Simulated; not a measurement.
# Zn17O18, PBEsol +U: a self-consistent calculation at fixed positions

Program: an electronic-structure code (development build), plane waves with its own PAW datasets. The cell is a crystal's, with a point defect. It was generated, and needn't be a real material.

## Input

Lengths are in Å, energies in eV and positions fractional. Keys for the starting density, mixing and convergence are left out.

```yaml
crystal:
  lattice:
    - [9.7089818, 0.0, 0.0]
    - [-4.8544909, 8.40822488, 0.0]
    - [0.0, 0.0, 5.22666853]
  atoms:
    - { symbol: Zn, position: [0.111111111, 0.222222222, 0.0] }
    - { symbol: Zn, position: [0.111111111, 0.555555556, 0.0] }
    - { symbol: Zn, position: [0.444444444, 0.888888889, 0.0] }
    - { symbol: Zn, position: [0.444444444, 0.222222222, 0.0] }
    - { symbol: Zn, position: [0.444444444, 0.555555556, 0.0] }
    - { symbol: Zn, position: [0.771934034, 0.894732632, 0.006363837] }
    - { symbol: Zn, position: [0.777777778, 0.222222222, 0.0] }
    - { symbol: Zn, position: [0.771934034, 0.543868069, 0.006363837] }
    - { symbol: Zn, position: [0.222222222, 0.777777778, 0.5] }
    - { symbol: Zn, position: [0.222222222, 0.111111111, 0.5] }
    - { symbol: Zn, position: [0.222222222, 0.444444444, 0.5] }
    - { symbol: Zn, position: [0.555555556, 0.777777778, 0.5] }
    - { symbol: Zn, position: [0.555555556, 0.111111111, 0.5] }
    - { symbol: Zn, position: [0.555555556, 0.444444444, 0.5] }
    - { symbol: Zn, position: [0.888888889, 0.777777778, 0.480150369] }
    - { symbol: Zn, position: [0.888888889, 0.111111111, 0.5] }
    - { symbol: Zn, position: [0.888888889, 0.444444444, 0.5] }
    - { symbol: O, position: [0.111111111, 0.888888889, 0.379] }
    - { symbol: O, position: [0.111111111, 0.222222222, 0.379] }
    - { symbol: O, position: [0.111111111, 0.555555556, 0.379] }
    - { symbol: O, position: [0.444444444, 0.888888889, 0.379] }
    - { symbol: O, position: [0.444444444, 0.222222222, 0.379] }
    - { symbol: O, position: [0.444444444, 0.555555556, 0.379] }
    - { symbol: O, position: [0.777777778, 0.888888889, 0.379] }
    - { symbol: O, position: [0.777777778, 0.222222222, 0.379] }
    - { symbol: O, position: [0.777777778, 0.555555556, 0.379] }
    - { symbol: O, position: [0.222222222, 0.777777778, 0.879] }
    - { symbol: O, position: [0.222222222, 0.111111111, 0.879] }
    - { symbol: O, position: [0.222222222, 0.444444444, 0.879] }
    - { symbol: O, position: [0.555555556, 0.777777778, 0.879] }
    - { symbol: O, position: [0.555555556, 0.111111111, 0.879] }
    - { symbol: O, position: [0.555555556, 0.444444444, 0.879] }
    - { symbol: O, position: [0.888888889, 0.777777778, 0.879], spin: 1.0 }
    - { symbol: O, position: [0.888888889, 0.111111111, 0.879] }
    - { symbol: O, position: [0.888888889, 0.444444444, 0.879] }
kpoints:
  mp_grid: { grid: [2, 2, 4], shift: [0.0, 0.0, 0.5] }
magnetization:
  spin_polarized: true
scf:
  occupations: { method: fermi_dirac }
hamiltonian:
  pseudopotentials: { kind: paw }
  xc: pbesol
  hubbard:
    projectors: all-electron-ortho-atomic
    sites: [{ species: O, l: p, u_eff: 7.34 }]
basis:
  ecutwfc: 420
total_charge: -1
```

## Result

- Free energy: -65830.1703 eV per cell, -1880.8620 eV per atom (its zero depends on the PAW datasets)
- Energy extrapolated to zero smearing: -65830.1702 eV per cell
- Valence electrons: 313
- k-points at the start of the run: 6
- Spin: collinear

Electrons near each atom are the smooth valence density's integral over a sphere (radii in Å: Zn 1.40, O 0.95). The spheres may overlap, only waves up to 11 Å⁻¹ are summed, and the values aren't ionic charges. The spin moments are the program's own, from other spheres that don't overlap.

| Atom | Electrons | Spin moment, μB |
|---|---|---|
| Zn 1 | 11.82 | 0.00 |
| Zn 2 | 11.82 | 0.00 |
| Zn 3 | 11.81 | 0.00 |
| Zn 4 | 11.81 | 0.00 |
| Zn 5 | 11.81 | 0.00 |
| Zn 6 | 11.81 | 0.01 |
| Zn 7 | 11.83 | 0.00 |
| Zn 8 | 11.81 | 0.01 |
| Zn 9 | 11.81 | 0.00 |
| Zn 10 | 11.81 | 0.00 |
| Zn 11 | 11.82 | 0.00 |
| Zn 12 | 11.83 | 0.00 |
| Zn 13 | 11.82 | 0.00 |
| Zn 14 | 11.83 | 0.00 |
| Zn 15 | 11.81 | 0.01 |
| Zn 16 | 11.82 | 0.00 |
| Zn 17 | 11.82 | 0.00 |
| O 18 | 5.73 | 0.00 |
| O 19 | 5.80 | 0.00 |
| O 20 | 5.80 | 0.00 |
| O 21 | 5.80 | 0.00 |
| O 22 | 5.80 | 0.00 |
| O 23 | 5.80 | 0.00 |
| O 24 | 5.82 | 0.00 |
| O 25 | 5.80 | 0.00 |
| O 26 | 5.82 | 0.00 |
| O 27 | 5.72 | 0.00 |
| O 28 | 5.72 | 0.00 |
| O 29 | 5.80 | 0.00 |
| O 30 | 5.81 | 0.01 |
| O 31 | 5.80 | 0.00 |
| O 32 | 5.81 | 0.01 |
| O 33 | 5.45 | 0.81 |
| O 34 | 5.81 | 0.00 |
| O 35 | 5.81 | 0.00 |

Long-wave Fourier components of the smooth valence density, as its integral over the cell times exp(-iG·r), in electrons:

| h k l | d, Å | Re | Im |
|---|---|---|---|
| 1 0 0 | 8.408 | -9.31 | 6.79 |
| 0 1 0 | 8.408 | -8.34 | -8.33 |
| 1 -1 0 | 8.408 | -3.04 | 11.4 |
| 0 0 1 | 5.227 | -10.2 | -2.19 |
| 1 1 0 | 4.854 | -8.74 | -0.74 |
| 2 -1 0 | 4.854 | 3.73 | 7.94 |
| 1 -2 0 | 4.854 | 6.04 | 10.5 |
| 1 0 1 | 4.439 | -6.51 | 5.01 |
| 1 0 -1 | 4.439 | -10.0 | 7.38 |
| 0 1 1 | 4.439 | -5.72 | -7.50 |
| 0 1 -1 | 4.439 | -9.18 | -7.19 |
| 1 -1 1 | 4.439 | -3.64 | 8.70 |
| 1 -1 -1 | 4.439 | -1.64 | 11.5 |
| 2 0 0 | 4.204 | -2.28 | 7.58 |

This state isn't known to be the ground state.
